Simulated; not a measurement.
# Cd4Pd4Eu4, a composed functional: a self-consistent calculation at fixed positions

Program: an electronic-structure code (development build), plane waves with its own PAW datasets. The cell is strained, with displaced atoms. It was generated, and needn't be a real material.

## Input

Lengths are in Å, energies in eV and positions fractional. Keys for the starting density, mixing and convergence are left out.

```yaml
crystal:
  lattice:
    - [7.688683, -0.02249, 0.146726]
    - [-0.013261, 4.357222, 0.019349]
    - [0.169899, 0.037998, 8.811448]
  atoms:
    - { symbol: Cd, position: [0.151026, 0.263813, 0.062885] }
    - { symbol: Cd, position: [0.368082, 0.744841, 0.585509] }
    - { symbol: Cd, position: [0.634772, 0.238449, 0.435828] }
    - { symbol: Cd, position: [0.85534, 0.740903, 0.93785] }
    - { symbol: Pd, position: [0.27414, 0.216154, 0.358098] }
    - { symbol: Pd, position: [0.21952, 0.750985, 0.858729] }
    - { symbol: Pd, position: [0.76233, 0.225859, 0.128366] }
    - { symbol: Pd, position: [0.775903, 0.783767, 0.635255] }
    - { symbol: Eu, position: [0.028467, 0.243749, 0.698287] }
    - { symbol: Eu, position: [0.467748, 0.76036, 0.178666] }
    - { symbol: Eu, position: [0.528293, 0.254564, 0.81714] }
    - { symbol: Eu, position: [0.977102, 0.74887, 0.319343] }
kpoints:
  mp_grid: { grid: [3, 4, 2], shift: [0.0, 0.5, 0.0] }
magnetization:
  spin_polarized: false
scf:
  occupations: { method: fermi_dirac }
  lower_state_search: "off"
hamiltonian:
  pseudopotentials: { kind: paw }
  xc: { exchange: { rpw86: 0.46, pbe: 0.54 }, correlation: lyp }
basis:
  ecutwfc: 420
```

## Result

- Free energy: -96187.3284 eV per cell, -8015.6107 eV per atom (its zero depends on the PAW datasets)
- Energy extrapolated to zero smearing: -96186.5115 eV per cell
- Valence electrons: 220
- k-points at the start of the run: 12
- Spin: not polarised

Electrons near each atom are the smooth valence density's integral over a sphere (radii in Å: Cd 1.40, Pd 1.40, Eu 1.40). The spheres may overlap, only waves up to 11 Å⁻¹ are summed, and the values aren't ionic charges.

| Atom | Electrons |
|---|---|
| Cd 1 | 18.84 |
| Cd 2 | 18.82 |
| Cd 3 | 18.79 |
| Cd 4 | 18.86 |
| Pd 5 | 17.26 |
| Pd 6 | 17.34 |
| Pd 7 | 17.26 |
| Pd 8 | 17.29 |
| Eu 9 | 14.77 |
| Eu 10 | 14.74 |
| Eu 11 | 14.72 |
| Eu 12 | 14.71 |

Long-wave Fourier components of the smooth valence density, as its integral over the cell times exp(-iG·r), in electrons:

| h k l | d, Å | Re | Im |
|---|---|---|---|
| 0 0 1 | 8.806 | 3.49 | 3.46 |
| 1 0 0 | 7.684 | 2.21 | -0.90 |
| 1 0 1 | 5.903 | 21.3 | 3.26 |
| 1 0 -1 | 5.683 | 21.3 | -5.20 |
| 0 0 2 | 4.403 | -0.61 | -1.63 |
| 0 1 0 | 4.357 | 7.64 | 0.20 |
| 0 1 1 | 3.919 | -29.5 | -3.69 |
| 0 1 -1 | 3.891 | 19.7 | 1.41 |
| 1 0 2 | 3.885 | 10.7 | 8.03 |
| 2 0 0 | 3.842 | -21.1 | 5.68 |
| 1 -1 0 | 3.800 | -0.94 | -2.91 |
| 1 1 0 | 3.780 | -2.14 | 9.42 |
| 1 0 -2 | 3.759 | -12.8 | 4.78 |
| 2 0 1 | 3.572 | -10.1 | -4.22 |

This state isn't known to be the ground state.
